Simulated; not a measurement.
# Au2Pb4NiF6Pt, RPBE: a self-consistent calculation at fixed positions

Program: an electronic-structure code (development build), plane waves with its own PAW datasets. The cell is a stack of two films. It was generated, and needn't be a real material.

## Input

Lengths are in Å, energies in eV and positions fractional. Keys for the starting density, mixing and convergence are left out.

```yaml
crystal:
  lattice:
    - [5.316606, 0.059759, -0.026494]
    - [-2.594103, -4.91172, 0.107694]
    - [-0.048145, -0.192009, 10.075917]
  atoms:
    - { symbol: Au, position: [0.390327, 0.27192, 0.16947] }
    - { symbol: Au, position: [0.416167, 0.812889, 0.189856] }
    - { symbol: Pb, position: [0.891574, 0.2563, 0.110893] }
    - { symbol: Pb, position: [0.567831, 0.106964, 0.47267] }
    - { symbol: Pb, position: [0.895282, 0.779826, 0.281559] }
    - { symbol: Pb, position: [0.22034, 0.437675, 0.500909] }
    - { symbol: Ni, position: [0.773624, 0.765998, 0.659638] }
    - { symbol: F, position: [0.297109, 0.145976, 0.911166] }
    - { symbol: F, position: [0.167624, 0.965932, 0.629839] }
    - { symbol: F, position: [0.77316, 0.040463, 0.758015] }
    - { symbol: F, position: [0.900274, 0.582878, 0.826629] }
    - { symbol: F, position: [0.349409, 0.511461, 0.715472] }
    - { symbol: F, position: [0.396318, 0.715515, 0.93276] }
    - { symbol: Pt, position: [0.069278, 0.364292, 0.84892] }
kpoints:
  mp_grid: { grid: [4, 4, 2], shift: [0.0, 0.0, 0.0] }
magnetization:
  spin_polarized: false
scf:
  occupations: { method: fermi_dirac }
  lower_state_search: "off"
hamiltonian:
  pseudopotentials: { kind: paw }
  xc: rpbe
basis:
  ecutwfc: 420
```

## Result

- Free energy: -97249.2496 eV per cell, -6946.3750 eV per atom (its zero depends on the PAW datasets)
- Energy extrapolated to zero smearing: -97249.1430 eV per cell
- Valence electrons: 172
- k-points at the start of the run: 20
- Spin: not polarised

Electrons near each atom are the smooth valence density's integral over a sphere (radii in Å: Au 1.40, Pb 1.40, Ni 1.38, F 0.96, Pt 1.40). The spheres may overlap, only waves up to 11 Å⁻¹ are summed, and the values aren't ionic charges.

| Atom | Electrons |
|---|---|
| Au 1 | 17.91 |
| Au 2 | 17.93 |
| Pb 3 | 12.16 |
| Pb 4 | 11.94 |
| Pb 5 | 12.06 |
| Pb 6 | 11.95 |
| Ni 7 | 17.71 |
| F 8 | 6.61 |
| F 9 | 6.69 |
| F 10 | 6.74 |
| F 11 | 6.78 |
| F 12 | 6.82 |
| F 13 | 6.62 |
| Pt 14 | 17.49 |

Long-wave Fourier components of the smooth valence density, as its integral over the cell times exp(-iG·r), in electrons:

| h k l | d, Å | Re | Im |
|---|---|---|---|
| 0 0 1 | 10.070 | 7.13 | 3.68 |
| 0 0 2 | 5.035 | -27.6 | -20.0 |
| 0 1 0 | 4.880 | -0.76 | -2.35 |
| 1 0 0 | 4.673 | -2.70 | -11.5 |
| 1 -1 0 | 4.665 | 6.76 | 20.5 |
| 0 1 1 | 4.459 | -12.2 | -26.0 |
| 0 1 -1 | 4.327 | -2.15 | -3.10 |
| 1 -1 -1 | 4.277 | 2.91 | -4.65 |
| 1 0 1 | 4.254 | -6.29 | 12.3 |
| 1 0 -1 | 4.224 | 10.4 | -35.0 |
| 1 -1 1 | 4.189 | -25.0 | 19.7 |
| 0 1 2 | 3.573 | 6.84 | -34.0 |
| 1 -1 -2 | 3.469 | -12.7 | 18.8 |
| 1 0 2 | 3.442 | -0.45 | 3.75 |

This state isn't known to be the ground state.
